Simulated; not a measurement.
# NiSm, PBE: a self-consistent calculation at fixed positions

Program: an electronic-structure code (development build), plane waves with its own PAW datasets. The cell is a known structure type with other elements put in, at an estimated volume. It was generated, and needn't be a real material.

## Input

Lengths are in Å, energies in eV and positions fractional. Keys for the starting density, mixing and convergence are left out.

```yaml
crystal:
  lattice:
    - [3.345214, 0.0, 0.0]
    - [0.0, 3.345214, 0.0]
    - [0.0, 0.0, 3.345214]
  atoms:
    - { symbol: Ni, position: [0.5, 0.5, 0.5] }
    - { symbol: Sm, position: [0.0, 0.0, 0.0] }
kpoints:
  mp_grid: { grid: [5, 5, 5], shift: [0.5, 0.5, 0.5] }
magnetization:
  spin_polarized: false
scf:
  occupations: { method: fermi_dirac }
  lower_state_search: "off"
hamiltonian:
  pseudopotentials: { kind: paw }
  xc: pbe
basis:
  ecutwfc: 420
```

## Result

- Free energy: -14080.4060 eV per cell, -7040.2030 eV per atom (its zero depends on the PAW datasets)
- Energy extrapolated to zero smearing: -14080.0478 eV per cell
- Valence electrons: 34
- k-points at the start of the run: 10
- Spin: not polarised

Electrons near each atom are the smooth valence density's integral over a sphere (radii in Å: Ni 1.38, Sm 1.40). The spheres may overlap, only waves up to 11 Å⁻¹ are summed, and the values aren't ionic charges.

| Atom | Electrons |
|---|---|
| Ni 1 | 17.60 |
| Sm 2 | 13.89 |

Long-wave Fourier components of the smooth valence density, as the integral over the cell of the density times exp(-iG·r), in electrons:

| h k l | d, Å | Re | Im |
|---|---|---|---|
| 0 0 1 | 3.345 | -4.77 | 0.00 |
| 0 1 0 | 3.345 | -4.77 | 0.00 |
| 1 0 0 | 3.345 | -4.77 | 0.00 |
| 0 1 1 | 2.365 | 18.4 | 0.00 |
| 0 1 -1 | 2.365 | 18.4 | 0.00 |
| 1 0 1 | 2.365 | 18.4 | 0.00 |
| 1 0 -1 | 2.365 | 18.4 | 0.00 |
| 1 1 0 | 2.365 | 18.4 | 0.00 |
| 1 -1 0 | 2.365 | 18.4 | 0.00 |
| 1 1 1 | 1.931 | -5.31 | 0.00 |
| 1 1 -1 | 1.931 | -5.31 | 0.00 |
| 1 -1 1 | 1.931 | -5.31 | 0.00 |
| 1 -1 -1 | 1.931 | -5.31 | 0.00 |
| 0 0 2 | 1.673 | 12.3 | 0.00 |

This state isn't known to be the ground state. Spin polarisation was switched off, and a magnetic state may lie much lower.
